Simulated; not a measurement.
# Mn4Ge4Tm4, PBE: a self-consistent calculation at fixed positions

Program: an electronic-structure code (development build), plane waves with its own PAW datasets. The cell matches entry 1533959 of the Crystallography Open Database, at 1.042 times its volume per atom.

## Input

Lengths are in Å, energies in eV and positions fractional. Keys for the starting density, mixing and convergence are left out.

```yaml
crystal:
  lattice:
    - [7.044842, 0.0, 0.0]
    - [0.0, 4.112245, 0.0]
    - [0.0, 0.0, 8.177248]
  atoms:
    - { symbol: Mn, position: [0.156, 0.25, 0.065] }
    - { symbol: Mn, position: [0.344, 0.75, 0.565] }
    - { symbol: Mn, position: [0.656, 0.25, 0.435] }
    - { symbol: Mn, position: [0.844, 0.75, 0.935] }
    - { symbol: Ge, position: [0.271, 0.25, 0.365] }
    - { symbol: Ge, position: [0.229, 0.75, 0.865] }
    - { symbol: Ge, position: [0.771, 0.25, 0.135] }
    - { symbol: Ge, position: [0.729, 0.75, 0.635] }
    - { symbol: Tm, position: [0.021, 0.25, 0.675] }
    - { symbol: Tm, position: [0.479, 0.75, 0.175] }
    - { symbol: Tm, position: [0.521, 0.25, 0.825] }
    - { symbol: Tm, position: [0.979, 0.75, 0.325] }
kpoints:
  mp_grid: { grid: [3, 5, 3], shift: [0.5, 0.0, 0.5] }
magnetization:
  spin_polarized: false
scf:
  occupations: { method: fermi_dirac }
  lower_state_search: "off"
hamiltonian:
  pseudopotentials: { kind: paw }
  xc: pbe
basis:
  ecutwfc: 420
```

## Result

- Free energy: -84421.7593 eV per cell, -7035.1466 eV per atom (its zero depends on the PAW datasets)
- Energy extrapolated to zero smearing: -84420.7649 eV per cell
- Valence electrons: 208
- k-points at the start of the run: 12
- Spin: not polarised

Electrons near each atom are the smooth valence density's integral over a sphere (radii in Å: Mn 1.40, Ge 1.40, Tm 1.40). The spheres may overlap, only waves up to 11 Å⁻¹ are summed, and the values aren't ionic charges.

| Atom | Electrons |
|---|---|
| Mn 1 | 14.32 |
| Mn 2 | 14.32 |
| Mn 3 | 14.32 |
| Mn 4 | 14.32 |
| Ge 5 | 13.07 |
| Ge 6 | 13.07 |
| Ge 7 | 13.07 |
| Ge 8 | 13.07 |
| Tm 9 | 20.92 |
| Tm 10 | 20.92 |
| Tm 11 | 20.92 |
| Tm 12 | 20.92 |

Long-wave Fourier components of the smooth valence density, as its integral over the cell times exp(-iG·r), in electrons:

| h k l | d, Å | Re | Im |
|---|---|---|---|
| 1 0 1 | 5.337 | -4.62 | 0.00 |
| 1 0 -1 | 5.337 | -4.62 | 0.00 |
| 0 0 2 | 4.089 | -15.4 | 0.00 |
| 0 1 1 | 3.674 | 11.5 | 0.00 |
| 0 1 -1 | 3.674 | -11.5 | 0.00 |
| 1 0 2 | 3.536 | 6.68 | 0.00 |
| 1 0 -2 | 3.536 | -6.68 | 0.00 |
| 2 0 0 | 3.522 | 8.04 | 0.00 |
| 1 1 1 | 3.257 | -2.84 | 0.00 |
| 1 1 -1 | 3.257 | -2.84 | 0.00 |
| 1 -1 1 | 3.257 | 2.84 | 0.00 |
| 1 -1 -1 | 3.257 | 2.84 | 0.00 |
| 2 0 1 | 3.235 | 7.24 | 0.00 |
| 2 0 -1 | 3.235 | -7.24 | 0.00 |

This state isn't known to be the ground state.
